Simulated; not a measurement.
# Nd2Ru2As2O2, PBE: a self-consistent calculation at fixed positions

Program: an electronic-structure code (development build), plane waves with its own PAW datasets. The cell is a known structure type with other elements put in, then strained and with its atoms displaced. It was generated, and needn't be a real material.

## Input

Lengths are in Å, energies in eV and positions fractional. Keys for the starting density, mixing and convergence are left out.

```yaml
crystal:
  lattice:
    - [4.168159, 0.001273, -0.006952]
    - [0.001273, 4.155414, 0.00682]
    - [-0.013901, 0.013636, 8.266497]
  atoms:
    - { symbol: Nd, position: [0.226735, 0.254349, 0.133284] }
    - { symbol: Nd, position: [0.763307, 0.746805, 0.878397] }
    - { symbol: Ru, position: [0.734471, 0.193056, 0.507874] }
    - { symbol: Ru, position: [0.267556, 0.765941, 0.50695] }
    - { symbol: As, position: [0.227111, 0.260353, 0.707667] }
    - { symbol: As, position: [0.796806, 0.735154, 0.321558] }
    - { symbol: O, position: [0.790385, 0.243409, 0.990534] }
    - { symbol: O, position: [0.315627, 0.750194, 0.997838] }
kpoints:
  mp_grid: { grid: [4, 4, 2], shift: [0.0, 0.5, 0.0] }
magnetization:
  spin_polarized: false
scf:
  occupations: { method: fermi_dirac }
  lower_state_search: "off"
hamiltonian:
  pseudopotentials: { kind: paw }
  xc: pbe
basis:
  ecutwfc: 420
```

## Result

- Free energy: -37271.3222 eV per cell, -4658.9153 eV per atom (its zero depends on the PAW datasets)
- Energy extrapolated to zero smearing: -37270.7318 eV per cell
- Valence electrons: 102
- k-points at the start of the run: 16
- Spin: not polarised

Electrons near each atom are the smooth valence density's integral over a sphere (radii in Å: Nd 1.40, Ru 1.40, As 1.40, O 0.95). The spheres may overlap, only waves up to 11 Å⁻¹ are summed, and the values aren't ionic charges.

| Atom | Electrons |
|---|---|
| Nd 1 | 11.60 |
| Nd 2 | 11.71 |
| Ru 3 | 15.02 |
| Ru 4 | 15.03 |
| As 5 | 14.08 |
| As 6 | 14.21 |
| O 7 | 5.71 |
| O 8 | 5.70 |

Long-wave Fourier components of the smooth valence density, as its integral over the cell times exp(-iG·r), in electrons:

| h k l | d, Å | Re | Im |
|---|---|---|---|
| 0 0 1 | 8.266 | -10.8 | 2.09 |
| 1 0 0 | 4.168 | 3.99 | -0.03 |
| 0 1 0 | 4.155 | 3.38 | 0.71 |
| 0 0 2 | 4.133 | 16.2 | 1.86 |
| 1 0 -1 | 3.727 | -7.53 | 0.83 |
| 0 1 1 | 3.718 | 4.99 | -1.57 |
| 1 0 1 | 3.717 | 9.64 | -2.93 |
| 0 1 -1 | 3.708 | -14.1 | -2.70 |
| 1 1 0 | 2.944 | -6.11 | 0.32 |
| 1 -1 0 | 2.942 | 4.54 | 4.38 |
| 1 0 -2 | 2.940 | 19.5 | 2.27 |
| 0 1 2 | 2.935 | -19.4 | 3.16 |
| 1 0 2 | 2.930 | -30.9 | 5.05 |
| 0 1 -2 | 2.926 | 30.5 | 4.62 |

This state isn't known to be the ground state.
